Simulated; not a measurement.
# Tl6Br2Re2, PBEsol with spin-orbit coupling: a self-consistent calculation at fixed positions

Program: an electronic-structure code (development build), plane waves with its own PAW datasets. The cell is a known structure type with other elements put in, then strained and with its atoms displaced. It was generated, and needn't be a real material.

## Input

Lengths are in Å, energies in eV and positions fractional. Keys for the starting density, mixing and convergence are left out.

```yaml
crystal:
  lattice:
    - [3.57751, 6.137883, 0.014926]
    - [-3.50544, 6.096274, 0.022645]
    - [-0.006869, 0.019303, 6.323597]
  atoms:
    - { symbol: Tl, position: [0.157585, 0.167079, 0.265242] }
    - { symbol: Tl, position: [0.867205, 0.299274, 0.744603] }
    - { symbol: Tl, position: [0.677677, 0.174634, 0.247845] }
    - { symbol: Tl, position: [0.865072, 0.815884, 0.75926] }
    - { symbol: Tl, position: [0.116016, 0.722126, 0.241549] }
    - { symbol: Tl, position: [0.35204, 0.818158, 0.749691] }
    - { symbol: Br, position: [0.664172, 0.6989, 0.247594] }
    - { symbol: Br, position: [0.328141, 0.34276, 0.729504] }
    - { symbol: Re, position: [0.970056, 0.015034, 0.992138] }
    - { symbol: Re, position: [0.97425, 0.993034, 0.5182] }
kpoints:
  mp_grid: { grid: [3, 3, 3], shift: [0.5, 0.5, 0.0] }
magnetization:
  noncollinear: true
  spin_orbit: true
scf:
  occupations: { method: fermi_dirac }
hamiltonian:
  pseudopotentials: { kind: paw_fr }
  xc: pbesol
basis:
  ecutwfc: 420
```

## Result

- Free energy: -94972.6895 eV per cell, -9497.2689 eV per atom (its zero depends on the PAW datasets)
- Energy extrapolated to zero smearing: -94972.5701 eV per cell
- Valence electrons: 122
- k-points at the start of the run: 14
- Spin: spinor wavefunctions, with every site's spin moment under 0.01 μB

Electrons near each atom are the smooth valence density's integral over a sphere (radii in Å: Tl 1.40, Br 1.40, Re 1.40). The spheres may overlap, only waves up to 11 Å⁻¹ are summed, and the values aren't ionic charges.

| Atom | Electrons |
|---|---|
| Tl 1 | 11.33 |
| Tl 2 | 11.71 |
| Tl 3 | 11.56 |
| Tl 4 | 11.71 |
| Tl 5 | 11.68 |
| Tl 6 | 11.27 |
| Br 7 | 5.98 |
| Br 8 | 5.98 |
| Re 9 | 14.36 |
| Re 10 | 14.32 |

Long-wave Fourier components of the smooth valence density, as its integral over the cell times exp(-iG·r), in electrons:

| h k l | d, Å | Re | Im |
|---|---|---|---|
| 0 0 1 | 6.324 | -0.66 | 2.14 |
| 1 0 0 | 6.161 | 37.1 | 5.32 |
| 1 1 0 | 6.117 | 32.4 | 3.72 |
| 0 1 0 | 6.098 | 34.8 | 1.08 |
| 1 0 1 | 4.415 | -3.98 | 2.52 |
| 1 0 -1 | 4.410 | 4.44 | 0.72 |
| 1 1 1 | 4.410 | 7.81 | 1.90 |
| 0 1 1 | 4.401 | -6.85 | -0.80 |
| 1 1 -1 | 4.383 | -6.13 | -1.30 |
| 0 1 -1 | 4.379 | 7.18 | 2.68 |
| 2 1 0 | 3.552 | 9.93 | 10.3 |
| 1 -1 0 | 3.541 | 12.6 | 3.27 |
| 1 2 0 | 3.516 | 10.9 | 0.61 |
| 0 0 2 | 3.162 | -32.0 | -1.31 |

This state isn't known to be the ground state.
